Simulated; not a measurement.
# RbKLi2S2, PBE: a self-consistent calculation at fixed positions

Program: an electronic-structure code (development build), plane waves with its own PAW datasets. The cell is a crystal's, with a point defect. It was generated, and needn't be a real material.

## Input

Lengths are in Å, energies in eV and positions fractional. Keys for the starting density, mixing and convergence are left out.

```yaml
crystal:
  lattice:
    - [2.721927, 4.66797, 0.020945]
    - [-2.724794, 4.669625, 0.009029]
    - [0.019569, 0.028422, 8.97917]
  atoms:
    - { symbol: Rb, position: [0.013641, 0.964316, 0.003491] }
    - { symbol: K, position: [0.004242, 0.984137, 0.487018] }
    - { symbol: Li, position: [0.673378, 0.655746, 0.261522] }
    - { symbol: Li, position: [0.452347, 0.265761, 0.733516] }
    - { symbol: S, position: [0.175228, 0.409976, 0.273733] }
    - { symbol: S, position: [0.710618, 0.696734, 0.732404] }
kpoints:
  mp_grid: { grid: [4, 4, 2], shift: [0.0, 0.5, 0.0] }
magnetization:
  spin_polarized: false
scf:
  occupations: { method: fermi_dirac, width: 0.0103 }
  lower_state_search: "off"
hamiltonian:
  pseudopotentials: { kind: paw }
  xc: pbe
basis:
  ecutwfc: 420
```

## Result

- Free energy: -7023.0459 eV per cell, -1170.5077 eV per atom (its zero depends on the PAW datasets)
- Energy extrapolated to zero smearing: -7023.0459 eV per cell
- Valence electrons: 36
- k-points at the start of the run: 16
- Spin: not polarised

Electrons near each atom are the smooth valence density's integral over a sphere (radii in Å: Rb 1.40, K 1.40, Li 1.40, S 1.32). The spheres may overlap, only waves up to 11 Å⁻¹ are summed, and the values aren't ionic charges.

| Atom | Electrons |
|---|---|
| Rb 1 | 7.43 |
| K 2 | 7.80 |
| Li 3 | 2.42 |
| Li 4 | 2.27 |
| S 5 | 5.16 |
| S 6 | 5.10 |

Long-wave Fourier components of the smooth valence density, as its integral over the cell times exp(-iG·r), in electrons:

| h k l | d, Å | Re | Im |
|---|---|---|---|
| 0 0 1 | 8.979 | -2.14 | -0.80 |
| 0 1 0 | 4.706 | 5.94 | 3.63 |
| 1 0 0 | 4.704 | 11.0 | 0.92 |
| 1 1 0 | 4.669 | 3.49 | 1.37 |
| 0 0 2 | 4.489 | -0.19 | 1.01 |
| 1 0 1 | 4.178 | -5.82 | -4.94 |
| 0 1 -1 | 4.169 | 2.45 | -1.90 |
| 0 1 1 | 4.167 | -2.29 | 3.15 |
| 1 0 -1 | 4.154 | 4.79 | 4.34 |
| 1 1 1 | 4.153 | 1.05 | 0.23 |
| 1 1 -1 | 4.131 | -0.25 | 0.15 |
| 1 0 2 | 3.259 | 13.0 | -0.43 |
| 0 1 -2 | 3.249 | 13.9 | 0.57 |
| 0 1 2 | 3.248 | 14.8 | 0.62 |

This state isn't known to be the ground state.
